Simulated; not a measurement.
# Bi2O5Ca2, r2SCAN: a self-consistent calculation at fixed positions

Program: an electronic-structure code (development build), plane waves with its own PAW datasets. The cell is a crystal's, with a point defect. It was generated, and needn't be a real material.

## Input

Lengths are in Å, energies in eV and positions fractional. Keys for the starting density, mixing and convergence are left out.

```yaml
crystal:
  lattice:
    - [2.621271, 4.952859, 0.115706]
    - [-3.008542, 5.17645, 0.069271]
    - [0.167656, -3.287739, 4.666939]
  atoms:
    - { symbol: Bi, position: [0.973992, 0.972409, 0.984143] }
    - { symbol: Bi, position: [0.498352, 0.507751, 0.507051] }
    - { symbol: O, position: [0.937255, 0.523968, 0.917965] }
    - { symbol: O, position: [0.441432, 0.922561, 0.855372] }
    - { symbol: O, position: [0.431166, 0.930788, 0.356587] }
    - { symbol: O, position: [0.927331, 0.999851, 0.413617] }
    - { symbol: O, position: [0.011764, 0.464174, 0.387185] }
    - { symbol: Ca, position: [0.2281, 0.209724, 0.669496] }
    - { symbol: Ca, position: [0.697825, 0.733777, 0.153322] }
kpoints:
  mp_grid: { grid: [4, 4, 4], shift: [0.5, 0.0, 0.0] }
magnetization:
  spin_polarized: false
scf:
  occupations: { method: fermi_dirac }
  lower_state_search: "off"
hamiltonian:
  pseudopotentials: { kind: paw }
  xc: r2scan
basis:
  ecutwfc: 500
```

## Result

- Free energy: -31305.1829 eV per cell, -3478.3537 eV per atom (its zero depends on the PAW datasets)
- Energy extrapolated to zero smearing: -31305.1402 eV per cell
- Valence electrons: 80
- k-points at the start of the run: 32
- Spin: not polarised

Electrons near each atom are the smooth valence density's integral over a sphere (radii in Å: Bi 1.40, O 0.95, Ca 1.40). The spheres may overlap, only waves up to 11 Å⁻¹ are summed, and the values aren't ionic charges.

| Atom | Electrons |
|---|---|
| Bi 1 | 12.46 |
| Bi 2 | 12.52 |
| O 3 | 5.72 |
| O 4 | 5.74 |
| O 5 | 5.73 |
| O 6 | 5.63 |
| O 7 | 5.59 |
| Ca 8 | 9.34 |
| Ca 9 | 10.15 |

Long-wave Fourier components of the smooth valence density, as its integral over the cell times exp(-iG·r), in electrons:

| h k l | d, Å | Re | Im |
|---|---|---|---|
| 0 1 0 | 4.786 | 5.61 | 7.22 |
| 0 0 1 | 4.726 | -3.65 | -1.84 |
| 1 1 -1 | 4.701 | -7.02 | 1.68 |
| 1 0 0 | 4.553 | 3.94 | 1.21 |
| 1 1 0 | 4.189 | -6.10 | -10.7 |
| 0 1 -1 | 4.125 | 3.27 | 9.70 |
| 1 0 -1 | 3.888 | 2.88 | 9.27 |
| 1 2 -1 | 2.993 | 21.8 | 3.02 |
| 0 1 1 | 2.910 | 17.6 | 8.76 |
| 1 0 1 | 2.888 | 19.1 | 6.94 |
| 1 1 -2 | 2.851 | 17.1 | 6.12 |
| 1 -1 0 | 2.808 | 12.5 | 2.50 |
| 2 1 -1 | 2.793 | 20.0 | -1.12 |
| 1 2 0 | 2.556 | 8.26 | -0.78 |

This state isn't known to be the ground state.
